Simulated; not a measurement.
# Se6HfCs2, PBE: a self-consistent calculation at fixed positions

Program: an electronic-structure code (development build), plane waves with its own PAW datasets. The cell is a known structure type with other elements put in, at an estimated volume. It was generated, and needn't be a real material.

## Input

Lengths are in Å, energies in eV and positions fractional. Keys for the starting density, mixing and convergence are left out.

```yaml
crystal:
  lattice:
    - [0.0, 5.231846, 5.231846]
    - [5.231846, 0.0, 5.231846]
    - [5.231846, 5.231846, 0.0]
  atoms:
    - { symbol: Se, position: [0.7563, 0.2437, 0.2437] }
    - { symbol: Se, position: [0.2437, 0.7563, 0.2437] }
    - { symbol: Se, position: [0.2437, 0.7563, 0.7563] }
    - { symbol: Se, position: [0.7563, 0.2437, 0.7563] }
    - { symbol: Se, position: [0.2437, 0.2437, 0.7563] }
    - { symbol: Se, position: [0.7563, 0.7563, 0.2437] }
    - { symbol: Hf, position: [0.0, 0.0, 0.0] }
    - { symbol: Cs, position: [0.25, 0.25, 0.25] }
    - { symbol: Cs, position: [0.75, 0.75, 0.75] }
kpoints:
  mp_grid: { grid: [3, 3, 3], shift: [0.0, 0.0, 0.0] }
magnetization:
  spin_polarized: false
scf:
  occupations: { method: fermi_dirac, width: 0.0179 }
  lower_state_search: "off"
hamiltonian:
  pseudopotentials: { kind: paw }
  xc: pbe
basis:
  ecutwfc: 420
```

## Result

- Free energy: -59881.8144 eV per cell, -6653.5349 eV per atom (its zero depends on the PAW datasets)
- Energy extrapolated to zero smearing: -59881.8040 eV per cell
- Valence electrons: 140
- k-points at the start of the run: 4
- Spin: not polarised

Electrons near each atom are the smooth valence density's integral over a sphere (radii in Å: Se 1.40, Hf 1.40, Cs 1.40). The spheres may overlap, only waves up to 11 Å⁻¹ are summed, and the values aren't ionic charges.

| Atom | Electrons |
|---|---|
| Se 1 | 14.82 |
| Se 2 | 14.82 |
| Se 3 | 14.82 |
| Se 4 | 14.82 |
| Se 5 | 14.82 |
| Se 6 | 14.82 |
| Hf 7 | 24.22 |
| Cs 8 | 6.73 |
| Cs 9 | 6.73 |

Long-wave Fourier components of the smooth valence density, as its integral over the cell times exp(-iG·r), in electrons:

| h k l | d, Å | Re | Im |
|---|---|---|---|
| 0 1 0 | 6.041 | 26.5 | 0.00 |
| 1 0 0 | 6.041 | 26.5 | 0.00 |
| 1 1 1 | 6.041 | 26.5 | 0.00 |
| 0 0 1 | 6.041 | 26.5 | 0.00 |
| 0 1 1 | 5.232 | 38.1 | 0.00 |
| 1 0 1 | 5.232 | 38.1 | 0.00 |
| 1 1 0 | 5.232 | 38.1 | 0.00 |
| 1 1 2 | 3.700 | 3.74 | 0.00 |
| 1 -1 0 | 3.700 | 3.74 | 0.00 |
| 0 1 -1 | 3.700 | 3.74 | 0.00 |
| 1 0 -1 | 3.700 | 3.74 | 0.00 |
| 1 2 1 | 3.700 | 3.74 | 0.00 |
| 2 1 1 | 3.700 | 3.74 | 0.00 |
| 0 2 1 | 3.155 | 17.0 | 0.00 |

This state isn't known to be the ground state.
